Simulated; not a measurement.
# B4Fe2F4, PBE: a self-consistent calculation at fixed positions

Program: an electronic-structure code (development build), plane waves with its own PAW datasets. The cell is a known structure type with other elements put in, at an estimated volume. It was generated, and needn't be a real material.

## Input

Lengths are in Å, energies in eV and positions fractional. Keys for the starting density, mixing and convergence are left out.

```yaml
crystal:
  lattice:
    - [5.357672, 0.0, 0.0]
    - [0.0, 5.357672, 0.0]
    - [0.0, 0.0, 2.977321]
  atoms:
    - { symbol: B, position: [0.394, 0.894, 0.0] }
    - { symbol: B, position: [0.106, 0.394, 0.0] }
    - { symbol: B, position: [0.606, 0.106, 0.0] }
    - { symbol: B, position: [0.894, 0.606, 0.0] }
    - { symbol: Fe, position: [0.0, 0.0, 0.0] }
    - { symbol: Fe, position: [0.5, 0.5, 0.0] }
    - { symbol: F, position: [0.183, 0.683, 0.5] }
    - { symbol: F, position: [0.317, 0.183, 0.5] }
    - { symbol: F, position: [0.817, 0.317, 0.5] }
    - { symbol: F, position: [0.683, 0.817, 0.5] }
kpoints:
  mp_grid: { grid: [4, 4, 6], shift: [0.0, 0.0, 0.5] }
magnetization:
  spin_polarized: false
scf:
  occupations: { method: cold, width: 0.079 }
  lower_state_search: "off"
hamiltonian:
  pseudopotentials: { kind: paw }
  xc: pbe
basis:
  ecutwfc: 420
```

## Result

- Free energy: -12797.7738 eV per cell, -1279.7774 eV per atom (its zero depends on the PAW datasets)
- Energy extrapolated to zero smearing: -12797.7721 eV per cell
- Valence electrons: 72
- k-points at the start of the run: 18
- Spin: not polarised

Electrons near each atom are the smooth valence density's integral over a sphere (radii in Å: B 1.15, Fe 1.40, F 0.96). The spheres may overlap, only waves up to 11 Å⁻¹ are summed, and the values aren't ionic charges.

| Atom | Electrons |
|---|---|
| B 1 | 2.77 |
| B 2 | 2.77 |
| B 3 | 2.77 |
| B 4 | 2.77 |
| Fe 5 | 15.71 |
| Fe 6 | 15.71 |
| F 7 | 6.64 |
| F 8 | 6.64 |
| F 9 | 6.64 |
| F 10 | 6.64 |

Long-wave Fourier components of the smooth valence density, as its integral over the cell times exp(-iG·r), in electrons:

| h k l | d, Å | Re | Im |
|---|---|---|---|
| 1 1 0 | 3.788 | 17.2 | 0.00 |
| 1 -1 0 | 3.788 | 17.2 | 0.00 |
| 0 0 1 | 2.977 | 7.00 | 0.00 |
| 0 2 0 | 2.679 | 8.95 | 0.00 |
| 2 0 0 | 2.679 | 8.95 | 0.00 |
| 1 2 0 | 2.396 | -10.9 | 0.00 |
| 1 -2 0 | 2.396 | 10.9 | 0.00 |
| 2 1 0 | 2.396 | 10.9 | 0.00 |
| 2 -1 0 | 2.396 | -10.9 | 0.00 |
| 1 1 1 | 2.341 | 20.4 | 0.00 |
| 1 1 -1 | 2.341 | 20.4 | 0.00 |
| 1 -1 1 | 2.341 | 20.4 | 0.00 |
| 1 -1 -1 | 2.341 | 20.4 | 0.00 |
| 0 2 1 | 1.991 | 28.0 | 0.00 |

This state isn't known to be the ground state.
